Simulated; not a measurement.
# Cs2InAsF6, HSE06: a self-consistent calculation at fixed positions

Program: an electronic-structure code (development build), plane waves with its own PAW datasets. The cell is a known structure type with other elements put in, at an estimated volume. It was generated, and needn't be a real material.

## Input

Lengths are in Å, energies in eV and positions fractional. Keys for the starting density, mixing and convergence are left out.

```yaml
crystal:
  lattice:
    - [0.0, 4.511923, 4.511923]
    - [4.511923, 0.0, 4.511923]
    - [4.511923, 4.511923, 0.0]
  atoms:
    - { symbol: Cs, position: [0.25, 0.25, 0.25] }
    - { symbol: Cs, position: [0.75, 0.75, 0.75] }
    - { symbol: In, position: [0.0, 0.0, 0.0] }
    - { symbol: As, position: [0.5, 0.5, 0.5] }
    - { symbol: F, position: [0.771, 0.229, 0.229] }
    - { symbol: F, position: [0.229, 0.771, 0.229] }
    - { symbol: F, position: [0.229, 0.771, 0.771] }
    - { symbol: F, position: [0.771, 0.229, 0.771] }
    - { symbol: F, position: [0.229, 0.229, 0.771] }
    - { symbol: F, position: [0.771, 0.771, 0.229] }
kpoints:
  mp_grid: { grid: [2, 2, 2], shift: [0, 0, 0] }
magnetization:
  spin_polarized: false
scf:
  occupations: { method: cold, width: 0.0289 }
hamiltonian:
  pseudopotentials: { kind: paw }
  xc: hse06
basis:
  ecutwfc: 420
```

## Result

The hybrid ran on the mesh above. Its free energy and density were then corrected to a 4×4×4 mesh, by adding the change that a PBE run showed between the two meshes.

- Free energy: -26662.2854 eV per cell, -2666.2285 eV per atom (its zero depends on the PAW datasets)
- Valence electrons: 88
- k-points at the start of the run: 3
- Spin: not polarised

Electrons near each atom are the smooth valence density's integral over a sphere (radii in Å: Cs 1.40, In 1.40, As 1.40, F 0.96). The spheres may overlap, only waves up to 11 Å⁻¹ are summed, and the values aren't ionic charges.

| Atom | Electrons |
|---|---|
| Cs 1 | 6.71 |
| Cs 2 | 6.71 |
| In 3 | 11.81 |
| As 4 | 13.37 |
| F 5 | 6.73 |
| F 6 | 6.73 |
| F 7 | 6.73 |
| F 8 | 6.73 |
| F 9 | 6.73 |
| F 10 | 6.73 |

Long-wave Fourier components of the smooth valence density, as its integral over the cell times exp(-iG·r), in electrons:

| h k l | d, Å | Re | Im |
|---|---|---|---|
| 0 0 1 | 5.210 | 2.83 | 0.00 |
| 0 1 0 | 5.210 | 2.83 | 0.00 |
| 1 0 0 | 5.210 | 2.83 | 0.00 |
| 1 1 1 | 5.210 | 2.83 | 0.00 |
| 0 1 1 | 4.512 | 24.3 | 0.00 |
| 1 0 1 | 4.512 | 24.3 | 0.00 |
| 1 1 0 | 4.512 | 24.3 | 0.00 |
| 0 1 -1 | 3.190 | 14.3 | 0.00 |
| 1 0 -1 | 3.190 | 14.3 | 0.00 |
| 1 1 2 | 3.190 | 14.3 | 0.00 |
| 1 2 1 | 3.190 | 14.3 | 0.00 |
| 1 -1 0 | 3.190 | 14.3 | 0.00 |
| 2 1 1 | 3.190 | 14.3 | 0.00 |
| 0 1 2 | 2.721 | -3.65 | 0.00 |

This state isn't known to be the ground state.
